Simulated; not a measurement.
# Ni5Yb, revPBE: a self-consistent calculation at fixed positions

Program: an electronic-structure code (development build), plane waves with its own PAW datasets. The cell is a known structure type with other elements put in, then strained and with its atoms displaced. It was generated, and needn't be a real material.

## Input

Lengths are in Å, energies in eV and positions fractional. Keys for the starting density, mixing and convergence are left out.

```yaml
crystal:
  lattice:
    - [2.351462, 4.068017, 0.007995]
    - [-2.359355, 4.072574, 0.006478]
    - [0.001253, 0.006904, 3.877719]
  atoms:
    - { symbol: Ni, position: [0.487581, 0.469337, 0.47207] }
    - { symbol: Ni, position: [0.489331, 0.032368, 0.476509] }
    - { symbol: Ni, position: [0.965058, 0.517584, 0.488999] }
    - { symbol: Ni, position: [0.32204, 0.316673, 0.990142] }
    - { symbol: Ni, position: [0.677253, 0.655596, 0.003013] }
    - { symbol: Yb, position: [0.986071, 0.985376, 0.991401] }
kpoints:
  mp_grid: { grid: [5, 5, 5], shift: [0.0, 0.0, 0.5] }
magnetization:
  spin_polarized: false
scf:
  occupations: { method: fermi_dirac }
  lower_state_search: "off"
hamiltonian:
  pseudopotentials: { kind: paw }
  xc: revpbe
basis:
  ecutwfc: 420
```

## Result

- Free energy: -43020.1246 eV per cell, -7170.0208 eV per atom (its zero depends on the PAW datasets)
- Energy extrapolated to zero smearing: -43019.9129 eV per cell
- Valence electrons: 114
- k-points at the start of the run: 63
- Spin: not polarised

Electrons near each atom are the smooth valence density's integral over a sphere (radii in Å: Ni 1.38, Yb 1.40). The spheres may overlap, only waves up to 11 Å⁻¹ are summed, and the values aren't ionic charges.

| Atom | Electrons |
|---|---|
| Ni 1 | 18.27 |
| Ni 2 | 18.35 |
| Ni 3 | 18.15 |
| Ni 4 | 18.20 |
| Ni 5 | 18.10 |
| Yb 6 | 22.27 |

Long-wave Fourier components of the smooth valence density, as its integral over the cell times exp(-iG·r), in electrons:

| h k l | d, Å | Re | Im |
|---|---|---|---|
| 0 1 0 | 4.081 | -11.1 | -3.88 |
| 1 0 0 | 4.074 | -10.1 | 2.77 |
| 1 1 0 | 4.070 | -14.4 | 6.37 |
| 0 0 1 | 3.878 | 4.08 | -4.25 |
| 0 1 1 | 2.813 | 16.1 | 5.95 |
| 1 1 1 | 2.813 | 13.7 | -1.33 |
| 1 0 1 | 2.812 | 18.0 | 4.34 |
| 0 1 -1 | 2.809 | 15.8 | 2.11 |
| 1 0 -1 | 2.805 | 16.4 | -3.54 |
| 1 1 -1 | 2.803 | 14.1 | -3.42 |
| 1 -1 0 | 2.355 | 26.5 | -10.4 |
| 1 2 0 | 2.353 | 26.5 | 6.45 |
| 2 1 0 | 2.349 | 26.0 | -2.95 |
| 0 2 0 | 2.040 | 30.7 | -2.31 |

This state isn't known to be the ground state.
